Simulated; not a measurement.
# O2La2S, PBEsol: a self-consistent calculation at fixed positions

Program: an electronic-structure code (development build), plane waves with its own PAW datasets. The cell is strained, with displaced atoms. It was generated, and needn't be a real material.

## Input

Lengths are in Å, energies in eV and positions fractional. Keys for the starting density, mixing and convergence are left out.

```yaml
crystal:
  lattice:
    - [4.013088, -0.044838, -0.068599]
    - [-2.045375, 3.551786, 0.022676]
    - [-0.117562, -0.023002, 6.936246]
  atoms:
    - { symbol: O, position: [0.671373, 0.32418, 0.627221] }
    - { symbol: O, position: [0.336199, 0.664999, 0.36989] }
    - { symbol: La, position: [0.669172, 0.336872, 0.276625] }
    - { symbol: La, position: [0.341491, 0.663627, 0.7205] }
    - { symbol: S, position: [0.994169, 0.994035, 0.997262] }
kpoints:
  mp_grid: { grid: [5, 5, 3], shift: [0.0, 0.0, 0.0] }
magnetization:
  spin_polarized: false
scf:
  occupations: { method: fermi_dirac }
  lower_state_search: "off"
hamiltonian:
  pseudopotentials: { kind: paw }
  xc: pbesol
basis:
  ecutwfc: 420
```

## Result

- Free energy: -14339.9970 eV per cell, -2867.9994 eV per atom (its zero depends on the PAW datasets)
- Energy extrapolated to zero smearing: -14339.9970 eV per cell
- Valence electrons: 40
- k-points at the start of the run: 38
- Spin: not polarised

Electrons near each atom are the smooth valence density's integral over a sphere (radii in Å: O 0.95, La 1.40, S 1.32). The spheres may overlap, only waves up to 11 Å⁻¹ are summed, and the values aren't ionic charges.

| Atom | Electrons |
|---|---|
| O 1 | 5.65 |
| O 2 | 5.65 |
| La 3 | 8.25 |
| La 4 | 8.25 |
| S 5 | 5.38 |

Long-wave Fourier components of the smooth valence density, as the integral over the cell of the density times exp(-iG·r), in electrons:

| h k l | d, Å | Re | Im |
|---|---|---|---|
| 0 0 1 | 6.933 | -5.78 | -0.01 |
| 0 1 0 | 3.529 | -6.76 | -0.03 |
| 1 -1 0 | 3.521 | -6.67 | 0.46 |
| 0 0 2 | 3.466 | -6.54 | -0.06 |
| 1 0 0 | 3.454 | -6.79 | 0.41 |
| 1 -1 -1 | 3.173 | 9.07 | -0.24 |
| 0 1 -1 | 3.154 | 8.32 | -0.09 |
| 0 1 1 | 3.136 | 5.47 | 0.51 |
| 1 0 -1 | 3.133 | 5.51 | 0.04 |
| 1 -1 1 | 3.106 | 5.25 | -0.24 |
| 1 0 1 | 3.052 | 7.93 | 0.00 |
| 1 -1 -2 | 2.503 | 9.39 | -0.62 |
| 1 0 -2 | 2.488 | -0.47 | 0.06 |
| 0 1 -2 | 2.482 | 9.80 | 0.10 |

This state isn't known to be the ground state.
